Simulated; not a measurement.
# Si2Br6Rb2, r2SCAN: a self-consistent calculation at fixed positions

Program: an electronic-structure code (development build), plane waves with its own PAW datasets. The cell is a known structure type with other elements put in, at an estimated volume. It was generated, and needn't be a real material.

## Input

Lengths are in Å, energies in eV and positions fractional. Keys for the starting density, mixing and convergence are left out.

```yaml
crystal:
  lattice:
    - [8.358325, 0.0, 0.0]
    - [0.0, 7.262786, 0.0]
    - [-1.707398, 0.0, 5.823758]
  atoms:
    - { symbol: Si, position: [0.1205, 0.25, 0.0738] }
    - { symbol: Si, position: [0.8795, 0.75, 0.9262] }
    - { symbol: Br, position: [0.1256, 0.25, 0.6761] }
    - { symbol: Br, position: [0.8744, 0.75, 0.3239] }
    - { symbol: Br, position: [0.3233, 0.0062, 0.1878] }
    - { symbol: Br, position: [0.6767, 0.5062, 0.8122] }
    - { symbol: Br, position: [0.6767, 0.9938, 0.8122] }
    - { symbol: Br, position: [0.3233, 0.4938, 0.1878] }
    - { symbol: Rb, position: [0.7057, 0.25, 0.3257] }
    - { symbol: Rb, position: [0.2943, 0.75, 0.6743] }
kpoints:
  mp_grid: { grid: [3, 3, 3], shift: [0.5, 0.0, 0.0] }
magnetization:
  spin_polarized: false
scf:
  occupations: { method: fermi_dirac }
  lower_state_search: "off"
hamiltonian:
  pseudopotentials: { kind: paw }
  xc: r2scan
basis:
  ecutwfc: 500
```

## Result

- Free energy: -24602.2800 eV per cell, -2460.2280 eV per atom (its zero depends on the PAW datasets)
- Energy extrapolated to zero smearing: -24602.2800 eV per cell
- Valence electrons: 68
- k-points at the start of the run: 10
- Spin: not polarised

Electrons near each atom are the smooth valence density's integral over a sphere (radii in Å: Si 1.40, Br 1.40, Rb 1.40). The spheres may overlap, only waves up to 11 Å⁻¹ are summed, and the values aren't ionic charges.

| Atom | Electrons |
|---|---|
| Si 1 | 3.02 |
| Si 2 | 3.02 |
| Br 3 | 6.11 |
| Br 4 | 6.11 |
| Br 5 | 6.13 |
| Br 6 | 6.13 |
| Br 7 | 6.13 |
| Br 8 | 6.13 |
| Rb 9 | 7.44 |
| Rb 10 | 7.44 |

Long-wave Fourier components of the smooth valence density, as its integral over the cell times exp(-iG·r), in electrons:

| h k l | d, Å | Re | Im |
|---|---|---|---|
| 1 0 0 | 8.021 | -1.81 | 0.00 |
| 0 0 1 | 5.824 | 1.96 | 0.00 |
| 1 0 -1 | 5.506 | -0.97 | 0.00 |
| 1 1 0 | 5.384 | 1.13 | 0.00 |
| 1 -1 0 | 5.384 | -1.13 | 0.00 |
| 0 1 1 | 4.543 | -4.86 | 0.00 |
| 0 1 -1 | 4.543 | 4.86 | 0.00 |
| 1 1 -1 | 4.388 | -12.7 | 0.00 |
| 1 -1 -1 | 4.388 | 12.7 | 0.00 |
| 1 0 1 | 4.186 | -2.38 | 0.00 |
| 2 0 0 | 4.010 | -19.6 | 0.00 |
| 2 0 -1 | 3.847 | -12.2 | 0.00 |
| 0 2 0 | 3.631 | -5.56 | 0.00 |
| 1 1 1 | 3.627 | 2.62 | 0.00 |

This state isn't known to be the ground state.
